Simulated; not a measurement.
# IrK2Br6, PBE +U with spin-orbit coupling: a self-consistent calculation at fixed positions

Program: an electronic-structure code (development build), plane waves with its own PAW datasets. The cell is a known structure type with other elements put in, at an estimated volume. It was generated, and needn't be a real material.

## Input

Lengths are in Å, energies in eV and positions fractional. Keys for the starting density, mixing and convergence are left out.

```yaml
crystal:
  lattice:
    - [0.0, 5.25037451, 5.25037451]
    - [5.25037451, 0.0, 5.25037451]
    - [5.25037451, 5.25037451, 0.0]
  atoms:
    - { symbol: Ir, position: [0.0, 0.0, 0.0] }
    - { symbol: K, position: [0.25, 0.25, 0.25] }
    - { symbol: K, position: [0.75, 0.75, 0.75] }
    - { symbol: Br, position: [0.762802728, 0.237197272, 0.237197272] }
    - { symbol: Br, position: [0.237197272, 0.762802728, 0.762802728] }
    - { symbol: Br, position: [0.237197272, 0.762802728, 0.237197272] }
    - { symbol: Br, position: [0.762802728, 0.237197272, 0.762802728] }
    - { symbol: Br, position: [0.237197272, 0.237197272, 0.762802728] }
    - { symbol: Br, position: [0.762802728, 0.762802728, 0.237197272] }
kpoints:
  mp_grid: { grid: [3, 3, 3], shift: [0.0, 0.0, 0.0] }
magnetization:
  noncollinear: true
  spin_orbit: true
scf:
  occupations: { method: fermi_dirac, width: 0.0249 }
hamiltonian:
  pseudopotentials: { kind: paw_fr }
  xc: pbe
  hubbard:
    projectors: all-electron-ortho-atomic
    sites: [{ species: Ir, l: d, u_eff: 2.3 }]
basis:
  ecutwfc: 420
```

## Result

- Free energy: -31751.0650 eV per cell, -3527.8961 eV per atom (its zero depends on the PAW datasets)
- Energy extrapolated to zero smearing: -31751.0558 eV per cell
- Valence electrons: 77
- k-points at the start of the run: 4
- Spin: spinor wavefunctions, with every site's spin moment under 0.01 μB

Electrons near each atom are the smooth valence density's integral over a sphere (radii in Å: Ir 1.40, K 1.40, Br 1.40). The spheres may overlap, only waves up to 11 Å⁻¹ are summed, and the values aren't ionic charges.

| Atom | Electrons |
|---|---|
| Ir 1 | 15.91 |
| K 2 | 7.78 |
| K 3 | 7.78 |
| Br 4 | 6.09 |
| Br 5 | 6.09 |
| Br 6 | 6.09 |
| Br 7 | 6.09 |
| Br 8 | 6.09 |
| Br 9 | 6.09 |

Eigenvalues of the Hubbard occupation matrices (spin and orbital together):

- Ir 1 5d: 0.54 0.54 0.54 0.54 0.76 0.76 0.99 0.99 0.99 0.99

Long-wave Fourier components of the smooth valence density, as its integral over the cell times exp(-iG·r), in electrons:

| h k l | d, Å | Re | Im |
|---|---|---|---|
| 0 1 0 | 6.063 | 17.4 | 0.00 |
| 1 0 0 | 6.063 | 17.4 | 0.00 |
| 1 1 1 | 6.063 | 17.4 | 0.00 |
| 0 0 1 | 6.063 | 17.4 | 0.00 |
| 0 1 1 | 5.250 | 10.5 | 0.00 |
| 1 0 1 | 5.250 | 10.5 | 0.00 |
| 1 1 0 | 5.250 | 10.5 | 0.00 |
| 1 1 2 | 3.713 | 15.7 | 0.00 |
| 1 2 1 | 3.713 | 15.7 | 0.00 |
| 1 -1 0 | 3.713 | 15.7 | 0.00 |
| 2 1 1 | 3.713 | 15.7 | 0.00 |
| 0 1 -1 | 3.713 | 15.7 | 0.00 |
| 1 0 -1 | 3.713 | 15.7 | 0.00 |
| 0 2 1 | 3.166 | 9.87 | 0.00 |

A later search on this cell and these settings reached a state 20 meV per atom lower, so the state above isn't the ground state.
